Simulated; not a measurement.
# NBrAl2, a composed functional: a self-consistent calculation at fixed positions

Program: an electronic-structure code (development build), plane waves with its own PAW datasets. The cell is a known structure type with other elements put in, then strained and with its atoms displaced. It was generated, and needn't be a real material.

## Input

Lengths are in Å, energies in eV and positions fractional. Keys for the starting density, mixing and convergence are left out.

```yaml
crystal:
  lattice:
    - [1.669342, 2.97979, 0.032148]
    - [-1.624129, 2.953686, -0.061412]
    - [0.152528, -2.008091, 5.951863]
  atoms:
    - { symbol: "N", position: [0.508892, 0.451638, 0.519832] }
    - { symbol: Br, position: [0.980572, 0.946262, 0.030383] }
    - { symbol: Al, position: [0.190274, 0.256928, 0.642266] }
    - { symbol: Al, position: [0.772147, 0.853154, 0.326154] }
kpoints:
  mp_grid: { grid: [4, 5, 2], shift: [0, 0, 0] }
magnetization:
  spin_polarized: false
scf:
  occupations: { method: fermi_dirac }
hamiltonian:
  pseudopotentials: { kind: paw }
  xc: { preset: r2scan0, exx: 0.059 }
basis:
  ecutwfc: 500
```

## Result

The hybrid ran on the mesh above. Its free energy and density were then corrected to a 6×6×3 mesh, by adding the change that an r2SCAN run showed between the two meshes.

- Free energy: -4257.7812 eV per cell, -1064.4453 eV per atom (its zero depends on the PAW datasets)
- Valence electrons: 18
- k-points at the start of the run: 22
- Spin: not polarised

Electrons near each atom are the smooth valence density's integral over a sphere (radii in Å: N 1.02, Br 1.40, Al 1.40). The spheres may overlap, only waves up to 11 Å⁻¹ are summed, and the values aren't ionic charges.

| Atom | Electrons |
|---|---|
| N 1 | 4.99 |
| Br 2 | 6.30 |
| Al 3 | 2.50 |
| Al 4 | 2.63 |

Long-wave Fourier components of the smooth valence density, as its integral over the cell times exp(-iG·r), in electrons:

| h k l | d, Å | Re | Im |
|---|---|---|---|
| 0 0 1 | 5.935 | -1.21 | -0.69 |
| 0 0 2 | 2.967 | 5.61 | -1.91 |
| 1 1 -1 | 2.931 | -0.94 | 0.44 |
| 1 0 0 | 2.879 | -0.57 | 0.56 |
| 1 1 0 | 2.805 | 4.86 | 2.02 |
| 0 1 0 | 2.798 | -0.63 | -0.28 |
| 0 1 -1 | 2.765 | 4.47 | 2.86 |
| 1 0 -1 | 2.719 | 4.89 | 0.94 |
| 1 1 -2 | 2.481 | 3.88 | 2.78 |
| 1 0 1 | 2.479 | 4.85 | -0.67 |
| 0 1 1 | 2.347 | 4.22 | 0.72 |
| 0 1 -2 | 2.290 | -1.11 | -0.47 |
| 1 1 1 | 2.267 | -1.24 | 0.00 |
| 1 0 -2 | 2.199 | -1.42 | 0.15 |

This state isn't known to be the ground state.
